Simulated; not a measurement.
# ScS, r2SCAN: a self-consistent calculation at fixed positions

Program: an electronic-structure code (development build), plane waves with its own PAW datasets. The cell is a known structure type with other elements put in, then strained and with its atoms displaced. It was generated, and needn't be a real material.

## Input

Lengths are in Å, energies in eV and positions fractional. Keys for the starting density, mixing and convergence are left out.

```yaml
crystal:
  lattice:
    - [0.006793, 2.666182, 2.678178]
    - [2.649085, -0.015355, 2.700326]
    - [2.661669, 2.700915, -0.02794]
  atoms:
    - { symbol: Sc, position: [0.999085, 0.005149, 0.012847] }
    - { symbol: S, position: [0.501574, 0.549368, 0.453752] }
kpoints:
  mp_grid: { grid: [6, 6, 6], shift: [0.5, 0.0, 0.0] }
magnetization:
  spin_polarized: false
scf:
  occupations: { method: fermi_dirac, width: 0.0198 }
  lower_state_search: "off"
hamiltonian:
  pseudopotentials: { kind: paw }
  xc: r2scan
basis:
  ecutwfc: 500
```

## Result

- Free energy: -3050.4677 eV per cell, -1525.2339 eV per atom (its zero depends on the PAW datasets)
- Energy extrapolated to zero smearing: -3050.4672 eV per cell
- Valence electrons: 17
- k-points at the start of the run: 108
- Spin: not polarised

Electrons near each atom are the smooth valence density's integral over a sphere (radii in Å: Sc 1.40, S 1.32). The spheres may overlap, only waves up to 11 Å⁻¹ are summed, and the values aren't ionic charges.

| Atom | Electrons |
|---|---|
| Sc 1 | 9.53 |
| S 2 | 5.51 |

Long-wave Fourier components of the smooth valence density, as the integral over the cell of the density times exp(-iG·r), in electrons:

| h k l | d, Å | Re | Im |
|---|---|---|---|
| 0 0 1 | 3.125 | 3.77 | -1.39 |
| 0 1 0 | 3.106 | 3.79 | 0.69 |
| 1 1 1 | 3.083 | 3.61 | -0.62 |
| 1 0 0 | 3.072 | 3.64 | 0.07 |
| 1 1 0 | 2.703 | 7.80 | -0.82 |
| 1 0 1 | 2.691 | 7.76 | 0.15 |
| 0 1 1 | 2.652 | 7.66 | -0.68 |
| 0 1 -1 | 1.925 | 4.39 | -0.20 |
| 1 1 2 | 1.896 | 4.27 | -0.54 |
| 1 0 -1 | 1.895 | 4.32 | 0.14 |
| 1 2 1 | 1.891 | 4.27 | -0.72 |
| 2 1 1 | 1.889 | 4.30 | -0.40 |
| 1 -1 0 | 1.882 | 4.26 | 0.32 |
| 1 1 -1 | 1.637 | 2.85 | 0.22 |

This state isn't known to be the ground state.
